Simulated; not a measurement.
# V4O6, r2SCAN: a self-consistent calculation at fixed positions

Program: an electronic-structure code (development build), plane waves with its own PAW datasets. The cell matches entry 1011066 of the Crystallography Open Database, at 1.000 times its volume per atom.

## Input

Lengths are in Å, energies in eV and positions fractional. Keys for the starting density, mixing and convergence are left out.

```yaml
crystal:
  lattice:
    - [5.46, 0.0, 0.0]
    - [3.22317, 4.40713, 0.0]
    - [3.22317, 1.63591, 4.09226]
  atoms:
    - { symbol: V, position: [0.1, 0.1, 0.1], spin: 2.0 }
    - { symbol: V, position: [0.4, 0.4, 0.4], spin: 2.0 }
    - { symbol: V, position: [0.9, 0.9, 0.9], spin: 2.0 }
    - { symbol: V, position: [0.6, 0.6, 0.6], spin: 2.0 }
    - { symbol: O, position: [0.7, 0.8, 0.25] }
    - { symbol: O, position: [0.25, 0.7, 0.8] }
    - { symbol: O, position: [0.8, 0.25, 0.7] }
    - { symbol: O, position: [0.3, 0.2, 0.75] }
    - { symbol: O, position: [0.75, 0.3, 0.2] }
    - { symbol: O, position: [0.2, 0.75, 0.3] }
kpoints:
  mp_grid: { grid: [5, 5, 5], shift: [0.5, 0.5, 0.5] }
magnetization:
  spin_polarized: true
scf:
  occupations: { method: fermi_dirac, width: 0.0174 }
hamiltonian:
  pseudopotentials: { kind: paw }
  xc: r2scan
basis:
  ecutwfc: 500
```

## Result

- Free energy: -15054.4607 eV per cell, -1505.4461 eV per atom (its zero depends on the PAW datasets)
- Energy extrapolated to zero smearing: -15054.4600 eV per cell
- Valence electrons: 88
- k-points at the start of the run: 63 (the crystal's symmetry wasn't imposed)
- Spin: collinear
- Total spin moment of the cell: about 0.0 μB

Electrons near each atom are the smooth valence density's integral over a sphere (radii in Å: V 1.40, O 0.95). The spheres may overlap, only waves up to 11 Å⁻¹ are summed, and the values aren't ionic charges. The spin moments are the program's own, from other spheres that don't overlap.

| Atom | Electrons | Spin moment, μB |
|---|---|---|
| V 1 | 17.75 | 0.54 |
| V 2 | 17.75 | 0.54 |
| V 3 | 17.75 | -0.54 |
| V 4 | 17.75 | -0.54 |
| O 5 | 6.61 | 0.06 |
| O 6 | 6.61 | 0.06 |
| O 7 | 6.61 | 0.06 |
| O 8 | 6.61 | -0.06 |
| O 9 | 6.61 | -0.06 |
| O 10 | 6.61 | -0.06 |

Long-wave Fourier components of the smooth valence density, as its integral over the cell times exp(-iG·r), in electrons:

| h k l | d, Å | Re | Im |
|---|---|---|---|
| 1 0 1 | 3.649 | 20.7 | 0.00 |
| 1 1 0 | 3.649 | 20.7 | 0.00 |
| 0 1 1 | 3.649 | 20.7 | 0.00 |
| 1 2 1 | 2.705 | -32.5 | 0.00 |
| 1 1 2 | 2.705 | -32.5 | 0.00 |
| 2 1 1 | 2.705 | -32.5 | 0.00 |
| 0 1 -1 | 2.471 | 20.6 | 0.00 |
| 1 -1 0 | 2.471 | 20.6 | 0.00 |
| 1 0 -1 | 2.471 | 20.6 | 0.00 |
| 2 2 2 | 2.328 | -44.1 | 0.00 |
| 1 2 0 | 2.183 | -8.42 | 0.00 |
| 1 0 2 | 2.183 | 8.42 | 0.00 |
| 0 2 1 | 2.183 | 8.42 | 0.00 |
| 0 1 2 | 2.183 | -8.42 | 0.00 |

This state isn't known to be the ground state.
